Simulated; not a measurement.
# O6V2B2, a composed functional: a self-consistent calculation at fixed positions

Program: an electronic-structure code (development build), plane waves with its own PAW datasets. The cell is strained, with displaced atoms. It was generated, and needn't be a real material.

## Input

Lengths are in Å, energies in eV and positions fractional. Keys for the starting density, mixing and convergence are left out.

```yaml
crystal:
  lattice:
    - [2.23782, 3.922597, 0.040506]
    - [-2.308995, 3.96369, 0.032889]
    - [-2.277298, 1.379279, 4.647442]
  atoms:
    - { symbol: O, position: [0.949545, 0.506093, 0.748683] }
    - { symbol: O, position: [0.541305, 0.206836, 0.745921] }
    - { symbol: O, position: [0.259756, 0.800181, 0.757853] }
    - { symbol: O, position: [0.056915, 0.482108, 0.258472] }
    - { symbol: O, position: [0.435652, 0.804805, 0.252478] }
    - { symbol: O, position: [0.726393, 0.211401, 0.252159] }
    - { symbol: V, position: [0.00419, 0.988408, 0.002531] }
    - { symbol: V, position: [0.49083, 0.011219, 0.494413] }
    - { symbol: B, position: [0.247139, 0.492769, 0.762654] }
    - { symbol: B, position: [0.728311, 0.503425, 0.248856] }
kpoints:
  mp_grid: { grid: [5, 5, 4], shift: [0.0, 0.5, 0.0] }
magnetization:
  spin_polarized: false
scf:
  occupations: { method: fermi_dirac, width: 0.0377 }
  lower_state_search: "off"
hamiltonian:
  pseudopotentials: { kind: paw }
  xc:
    exchange: { pbe: { weight: 1.0, kappa: 0.964, mu: 0.1789 } }
    correlation: pbesol
basis:
  ecutwfc: 420
```

## Result

- Free energy: -9521.4122 eV per cell, -952.1412 eV per atom (its zero depends on the PAW datasets)
- Energy extrapolated to zero smearing: -9521.3803 eV per cell
- Valence electrons: 68
- k-points at the start of the run: 51
- Spin: not polarised

Electrons near each atom are the smooth valence density's integral over a sphere (radii in Å: O 0.95, V 1.40, B 1.15). The spheres may overlap, only waves up to 11 Å⁻¹ are summed, and the values aren't ionic charges.

| Atom | Electrons |
|---|---|
| O 1 | 5.98 |
| O 2 | 5.95 |
| O 3 | 5.92 |
| O 4 | 5.91 |
| O 5 | 5.96 |
| O 6 | 5.99 |
| V 7 | 12.96 |
| V 8 | 13.33 |
| B 9 | 5.48 |
| B 10 | 5.34 |

Long-wave Fourier components of the smooth valence density, as the integral over the cell of the density times exp(-iG·r), in electrons:

| h k l | d, Å | Re | Im |
|---|---|---|---|
| 0 0 1 | 4.638 | -0.19 | -0.50 |
| 0 1 1 | 3.824 | -0.55 | 1.23 |
| 1 0 0 | 3.775 | -1.20 | -1.75 |
| 1 1 0 | 3.774 | -0.07 | 0.49 |
| 1 1 1 | 3.458 | 12.1 | -0.21 |
| 0 1 0 | 3.438 | 11.1 | -0.59 |
| 1 0 -1 | 3.389 | 11.8 | -0.70 |
| 0 1 2 | 2.625 | 19.7 | 0.48 |
| 1 0 1 | 2.615 | 19.4 | 0.52 |
| 1 1 -1 | 2.584 | 19.9 | 0.43 |
| 0 0 2 | 2.319 | -9.95 | 1.09 |
| 1 1 2 | 2.294 | 0.25 | -0.12 |
| 1 2 1 | 2.293 | 5.24 | 0.80 |
| 1 -1 -1 | 2.273 | 4.75 | -0.46 |

This state isn't known to be the ground state.
